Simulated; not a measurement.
# La2Os2O6, r2SCAN: a self-consistent calculation at fixed positions

Program: an electronic-structure code (development build), plane waves with its own PAW datasets. The cell is a known structure type with other elements put in, at an estimated volume. It was generated, and needn't be a real material.

## Input

Lengths are in Å, energies in eV and positions fractional. Keys for the starting density, mixing and convergence are left out.

```yaml
crystal:
  lattice:
    - [2.771169, 1.599935, 4.450316]
    - [-2.771169, 1.599935, 4.450316]
    - [0.0, -3.199869, 4.450316]
  atoms:
    - { symbol: La, position: [0.25, 0.25, 0.25] }
    - { symbol: La, position: [0.75, 0.75, 0.75] }
    - { symbol: Os, position: [0.0, 0.0, 0.0] }
    - { symbol: Os, position: [0.5, 0.5, 0.5] }
    - { symbol: O, position: [0.8001, 0.6999, 0.25] }
    - { symbol: O, position: [0.25, 0.8001, 0.6999] }
    - { symbol: O, position: [0.6999, 0.25, 0.8001] }
    - { symbol: O, position: [0.1999, 0.3001, 0.75] }
    - { symbol: O, position: [0.75, 0.1999, 0.3001] }
    - { symbol: O, position: [0.3001, 0.75, 0.1999] }
kpoints:
  mp_grid: { grid: [4, 4, 4], shift: [0.0, 0.0, 0.0] }
magnetization:
  spin_polarized: false
scf:
  occupations: { method: tetrahedron }
  lower_state_search: "off"
hamiltonian:
  pseudopotentials: { kind: paw }
  xc: r2scan
basis:
  ecutwfc: 500
```

## Result

- Free energy: -38740.8936 eV per cell, -3874.0894 eV per atom (its zero depends on the PAW datasets)
- Valence electrons: 90
- k-points at the start of the run: 13
- Spin: not polarised

Electrons near each atom are the smooth valence density's integral over a sphere (radii in Å: La 1.40, Os 1.40, O 0.95). The spheres may overlap, only waves up to 11 Å⁻¹ are summed, and the values aren't ionic charges.

| Atom | Electrons |
|---|---|
| La 1 | 8.18 |
| La 2 | 8.18 |
| Os 3 | 15.81 |
| Os 4 | 15.81 |
| O 5 | 5.86 |
| O 6 | 5.86 |
| O 7 | 5.86 |
| O 8 | 5.86 |
| O 9 | 5.86 |
| O 10 | 5.86 |

Long-wave Fourier components of the smooth valence density, as its integral over the cell times exp(-iG·r), in electrons:

| h k l | d, Å | Re | Im |
|---|---|---|---|
| 0 1 1 | 3.897 | 20.0 | 0.00 |
| 1 0 1 | 3.897 | 20.0 | 0.00 |
| 1 1 0 | 3.897 | 20.0 | 0.00 |
| 0 1 -1 | 2.771 | 14.2 | 0.00 |
| 1 0 -1 | 2.771 | 14.2 | 0.00 |
| 1 -1 0 | 2.771 | 14.2 | 0.00 |
| 1 1 2 | 2.740 | 15.6 | 0.00 |
| 1 2 1 | 2.740 | 15.6 | 0.00 |
| 2 1 1 | 2.740 | 15.6 | 0.00 |
| 1 0 2 | 2.352 | -9.01 | 0.00 |
| 2 0 1 | 2.352 | 9.01 | 0.00 |
| 0 1 2 | 2.352 | 9.01 | 0.00 |
| 0 2 1 | 2.352 | -9.01 | 0.00 |
| 1 2 0 | 2.352 | 9.01 | 0.00 |

This state isn't known to be the ground state.
